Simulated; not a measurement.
# Te6Ce2, PBE: a self-consistent calculation at fixed positions

Program: an electronic-structure code (development build), plane waves with its own PAW datasets. The cell matches entry 4124101 of the Crystallography Open Database, at 0.998 times its volume per atom.

## Input

Lengths are in Å, energies in eV and positions fractional. Keys for the starting density, mixing and convergence are left out.

```yaml
crystal:
  lattice:
    - [2.18529478, 12.9787481, 0.0]
    - [2.18529478, -12.9787481, 0.0]
    - [0.0, 0.0, -4.38228257]
  atoms:
    - { symbol: Te, position: [0.99311, 0.85369, 0.25] }
    - { symbol: Te, position: [0.85369, 0.99311, 0.75] }
    - { symbol: Ce, position: [0.08891, 0.75109, 0.75], spin: 1, spin_axis: [0.0, 0.0, -1.0] }
    - { symbol: Ce, position: [0.75109, 0.08891, 0.25], spin: 1, spin_axis: [0.0, 0.0, -1.0] }
    - { symbol: Te, position: [0.35218, 0.49222, 0.25] }
    - { symbol: Te, position: [0.49222, 0.35218, 0.75] }
    - { symbol: Te, position: [0.21373, 0.62207, 0.75] }
    - { symbol: Te, position: [0.62207, 0.21373, 0.25] }
kpoints:
  mp_grid: { grid: [4, 4, 4], shift: [0.5, 0.5, 0.5] }
magnetization:
  noncollinear: true
  spin_orbit: false
scf:
  occupations: { method: gaussian, width: 0.0561 }
hamiltonian:
  pseudopotentials: { kind: paw }
  xc: pbe
basis:
  ecutwfc: 420
```

## Result

- Free energy: -55038.6684 eV per cell, -6879.8336 eV per atom (its zero depends on the PAW datasets)
- Energy extrapolated to zero smearing: -55038.6622 eV per cell
- Valence electrons: 120
- k-points at the start of the run: 12
- Spin: spinor wavefunctions
- Total spin moment of the cell: about (0.0, 0.0, -1.5) μB

Electrons near each atom are the smooth valence density's integral over a sphere (radii in Å: Te 1.40, Ce 1.40). The spheres may overlap, only waves up to 11 Å⁻¹ are summed, and the values aren't ionic charges. The spin moments are the program's own, under a smooth weight round each atom that overlaps its neighbours', so an atom can show some of a neighbour's spin and they needn't add up to the total.

| Atom | Electrons | Spin moment (x, y, z), μB |
|---|---|---|
| Te 1 | 14.03 | 0.00, 0.00, 0.01 |
| Te 2 | 14.03 | 0.00, 0.00, 0.01 |
| Ce 3 | 9.27 | 0.00, 0.00, -0.70 |
| Ce 4 | 9.27 | 0.00, 0.00, -0.70 |
| Te 5 | 14.03 | 0.00, 0.00, 0.01 |
| Te 6 | 14.03 | 0.00, 0.00, 0.01 |
| Te 7 | 14.20 | 0.00, 0.00, 0.02 |
| Te 8 | 14.20 | 0.00, 0.00, 0.02 |

Long-wave Fourier components of the smooth valence density, as its integral over the cell times exp(-iG·r), in electrons:

| h k l | d, Å | Re | Im |
|---|---|---|---|
| 1 -1 0 | 12.979 | 1.71 | 0.00 |
| 2 -2 0 | 6.489 | -7.37 | 0.00 |
| 3 -3 0 | 4.326 | -23.7 | 0.00 |
| 0 1 0 | 4.310 | 0.26 | -0.15 |
| 1 0 0 | 4.310 | 0.26 | -0.15 |
| 1 -1 1 | 4.152 | -1.05 | 0.00 |
| 1 -1 -1 | 4.152 | 1.05 | 0.00 |
| 1 -2 0 | 3.901 | 3.89 | -2.35 |
| 2 -1 0 | 3.901 | 3.89 | 2.35 |
| 2 -2 1 | 3.632 | 9.28 | 0.00 |
| 2 -2 -1 | 3.632 | -9.28 | 0.00 |
| 2 -3 0 | 3.344 | -12.4 | 7.05 |
| 3 -2 0 | 3.344 | -12.4 | -7.05 |
| 4 -4 0 | 3.245 | -56.4 | 0.00 |

This state isn't known to be the ground state. An open f shell has many self-consistent states, and a run often ends in a higher one.
